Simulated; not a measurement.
# SiF4, a composed functional: a self-consistent calculation at fixed positions

Program: an electronic-structure code (development build), plane waves with its own PAW datasets. The cell is strained, with displaced atoms. It was generated, and needn't be a real material.

## Input

Lengths are in Å, energies in eV and positions fractional. Keys for the starting density, mixing and convergence are left out.

```yaml
crystal:
  lattice:
    - [-2.591564, 2.516588, 2.624104]
    - [2.611013, -2.572202, 2.699167]
    - [2.644443, 2.62508, -2.679718]
  atoms:
    - { symbol: Si, position: [0.001709, 0.004865, 0.010577] }
    - { symbol: F, position: [0.344062, 0.352616, 0.347476] }
    - { symbol: F, position: [0.669779, 0.008233, 0.01651] }
    - { symbol: F, position: [0.990829, 0.986805, 0.639964] }
    - { symbol: F, position: [0.005638, 0.64607, 0.999406] }
kpoints:
  mp_grid: { grid: [5, 5, 5], shift: [0.5, 0.0, 0.5] }
magnetization:
  spin_polarized: false
scf:
  occupations: { method: gaussian, width: 0.0115 }
  lower_state_search: "off"
hamiltonian:
  pseudopotentials: { kind: paw }
  xc: { exchange: rpw86, correlation: pbe }
basis:
  ecutwfc: 420
```

## Result

- Free energy: -3912.9696 eV per cell, -782.5939 eV per atom (its zero depends on the PAW datasets)
- Energy extrapolated to zero smearing: -3912.9696 eV per cell
- Valence electrons: 32
- k-points at the start of the run: 63
- Spin: not polarised

Electrons near each atom are the smooth valence density's integral over a sphere (radii in Å: Si 1.40, F 0.96). The spheres may overlap, only waves up to 11 Å⁻¹ are summed, and the values aren't ionic charges.

| Atom | Electrons |
|---|---|
| Si 1 | 8.32 |
| F 2 | 6.81 |
| F 3 | 6.86 |
| F 4 | 6.76 |
| F 5 | 6.77 |

Long-wave Fourier components of the smooth valence density, as its integral over the cell times exp(-iG·r), in electrons:

| h k l | d, Å | Re | Im |
|---|---|---|---|
| 0 1 0 | 3.754 | 6.08 | 0.12 |
| 0 1 -1 | 3.737 | 6.27 | 0.02 |
| 1 0 -1 | 3.725 | 6.34 | 0.05 |
| 0 0 1 | 3.712 | 6.01 | -0.96 |
| 1 0 0 | 3.658 | 7.03 | 0.39 |
| 1 -1 0 | 3.637 | 6.26 | 0.65 |
| 1 1 -1 | 2.661 | -10.6 | 0.05 |
| 1 -1 -1 | 2.627 | -12.1 | 0.34 |
| 1 -1 1 | 2.570 | -10.4 | 0.30 |
| 1 1 -2 | 2.173 | -1.98 | 11.2 |
| 0 2 -1 | 2.169 | -1.46 | -11.4 |
| 1 0 -2 | 2.159 | -1.92 | 10.9 |
| 0 1 1 | 2.154 | -2.49 | 9.99 |
| 1 1 0 | 2.153 | -1.34 | 12.1 |

This state isn't known to be the ground state.
